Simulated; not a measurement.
# O4Ag2K2Na4, PBE: a self-consistent calculation at fixed positions

Program: an electronic-structure code (development build), plane waves with its own PAW datasets. The cell is a known structure type with other elements put in, then strained and with its atoms displaced. It was generated, and needn't be a real material.

## Input

Lengths are in Å, energies in eV and positions fractional. Keys for the starting density, mixing and convergence are left out.

```yaml
crystal:
  lattice:
    - [10.39071, 0.002159, 0.012602]
    - [0.001152, 5.519656, 0.029236]
    - [0.004915, 0.021372, 4.02455]
  atoms:
    - { symbol: O, position: [0.138674, 0.755834, 0.022074] }
    - { symbol: O, position: [0.872513, 0.287281, 0.985401] }
    - { symbol: O, position: [0.647355, 0.716946, 0.521338] }
    - { symbol: O, position: [0.374128, 0.269357, 0.47409] }
    - { symbol: Ag, position: [0.015594, 0.034916, 0.970171] }
    - { symbol: Ag, position: [0.497668, 0.453466, 0.518997] }
    - { symbol: K, position: [0.997868, 0.496154, 0.454319] }
    - { symbol: K, position: [0.498888, 0.98985, 0.000213] }
    - { symbol: Na, position: [0.279813, 0.393986, 0.980856] }
    - { symbol: Na, position: [0.781287, 0.593415, 0.00469] }
    - { symbol: Na, position: [0.748315, 0.115825, 0.455298] }
    - { symbol: Na, position: [0.217235, 0.902343, 0.545684] }
kpoints:
  mp_grid: { grid: [2, 3, 5], shift: [0.0, 0.0, 0.5] }
magnetization:
  spin_polarized: false
scf:
  occupations: { method: fermi_dirac }
  lower_state_search: "off"
hamiltonian:
  pseudopotentials: { kind: paw }
  xc: pbe
basis:
  ecutwfc: 420
```

## Result

- Free energy: -26471.4284 eV per cell, -2205.9524 eV per atom (its zero depends on the PAW datasets)
- Energy extrapolated to zero smearing: -26471.4276 eV per cell
- Valence electrons: 116
- k-points at the start of the run: 16
- Spin: not polarised

Electrons near each atom are the smooth valence density's integral over a sphere (radii in Å: O 0.95, Ag 1.40, K 1.40, Na 1.40). The spheres may overlap, only waves up to 11 Å⁻¹ are summed, and the values aren't ionic charges.

| Atom | Electrons |
|---|---|
| O 1 | 5.58 |
| O 2 | 5.61 |
| O 3 | 5.51 |
| O 4 | 5.87 |
| Ag 5 | 18.28 |
| Ag 6 | 19.02 |
| K 7 | 7.91 |
| K 8 | 7.87 |
| Na 9 | 8.36 |
| Na 10 | 8.60 |
| Na 11 | 8.26 |
| Na 12 | 8.39 |

Long-wave Fourier components of the smooth valence density, as its integral over the cell times exp(-iG·r), in electrons:

| h k l | d, Å | Re | Im |
|---|---|---|---|
| 1 0 0 | 10.391 | 1.86 | -1.52 |
| 0 1 0 | 5.519 | -3.22 | -9.20 |
| 2 0 0 | 5.195 | 14.2 | 0.34 |
| 1 1 0 | 4.875 | 18.7 | -0.22 |
| 1 -1 0 | 4.874 | 18.6 | -7.39 |
| 0 0 1 | 4.024 | 0.73 | 3.13 |
| 2 1 0 | 3.784 | 21.9 | -18.8 |
| 2 -1 0 | 3.782 | -21.2 | -3.43 |
| 1 0 1 | 3.756 | 32.2 | -2.59 |
| 1 0 -1 | 3.750 | 25.6 | -1.69 |
| 3 0 0 | 3.464 | -4.33 | -6.55 |
| 0 1 1 | 3.268 | 14.0 | 3.70 |
| 0 1 -1 | 3.236 | 16.0 | -0.20 |
| 2 0 1 | 3.185 | 1.53 | 6.77 |

This state isn't known to be the ground state.
